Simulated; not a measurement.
# CrO3K, r2SCAN +U: a self-consistent calculation at fixed positions

Program: an electronic-structure code (development build), plane waves with its own PAW datasets. The cell is a known structure type with other elements put in, at an estimated volume. It was generated, and needn't be a real material.

## Input

Lengths are in Å, energies in eV and positions fractional. Keys for the starting density, mixing and convergence are left out.

```yaml
crystal:
  lattice:
    - [3.70981133, 0.0, 0.0]
    - [0.0, 3.70981133, 0.0]
    - [0.0, 0.0, 3.70981133]
  atoms:
    - { symbol: Cr, position: [0.0, 0.0, 0.0], spin: 1.0 }
    - { symbol: O, position: [0.5, 0.0, 0.0] }
    - { symbol: O, position: [0.0, 0.5, 0.0] }
    - { symbol: O, position: [0.0, 0.0, 0.5] }
    - { symbol: K, position: [0.5, 0.5, 0.5] }
kpoints:
  mp_grid: { grid: [5, 5, 5], shift: [0.5, 0.5, 0.5] }
magnetization:
  spin_polarized: true
scf:
  occupations: { method: gaussian, width: 0.0287 }
hamiltonian:
  pseudopotentials: { kind: paw }
  xc: r2scan
  hubbard:
    projectors: all-electron-ortho-atomic
    sites: [{ species: Cr, l: d, u_eff: 3.73 }]
basis:
  ecutwfc: 500
```

## Result

- Free energy: -6628.2468 eV per cell, -1325.6494 eV per atom (its zero depends on the PAW datasets)
- Energy extrapolated to zero smearing: -6628.2461 eV per cell
- Valence electrons: 41
- k-points at the start of the run: 63 (the crystal's symmetry wasn't imposed)
- Spin: collinear
- Total spin moment of the cell: about 1.0 μB

Electrons near each atom are the smooth valence density's integral over a sphere (radii in Å: Cr 1.40, O 0.95, K 1.40). The spheres may overlap, only waves up to 11 Å⁻¹ are summed, and the values aren't ionic charges. The spin moments are the program's own, from other spheres that don't overlap.

| Atom | Electrons | Spin moment, μB |
|---|---|---|
| Cr 1 | 15.18 | 1.66 |
| O 2 | 5.74 | -0.32 |
| O 3 | 5.75 | -0.30 |
| O 4 | 5.75 | -0.30 |
| K 5 | 8.06 | -0.01 |

Eigenvalues of the Hubbard occupation matrices (spin up; spin down):

- Cr 1 3d: 0.40 0.41 0.69 0.78 0.88; 0.15 0.16 0.16 0.31 0.32

Long-wave Fourier components of the smooth valence density, as its integral over the cell times exp(-iG·r), in electrons:

| h k l | d, Å | Re | Im |
|---|---|---|---|
| 0 0 1 | 3.710 | 9.27 | 0.00 |
| 0 1 0 | 3.710 | 9.26 | 0.00 |
| 1 0 0 | 3.710 | 9.23 | 0.00 |
| 0 1 1 | 2.623 | 8.60 | 0.00 |
| 0 1 -1 | 2.623 | 8.66 | 0.00 |
| 1 0 1 | 2.623 | 8.66 | 0.00 |
| 1 0 -1 | 2.623 | 8.66 | 0.00 |
| 1 1 0 | 2.623 | 8.66 | 0.00 |
| 1 -1 0 | 2.623 | 8.66 | 0.00 |
| 1 1 1 | 2.142 | -6.27 | 0.00 |
| 1 1 -1 | 2.142 | -6.29 | 0.00 |
| 1 -1 1 | 2.142 | -6.29 | 0.00 |
| 1 -1 -1 | 2.142 | -6.27 | 0.00 |
| 0 0 2 | 1.855 | 16.7 | 0.00 |

This state isn't known to be the ground state.
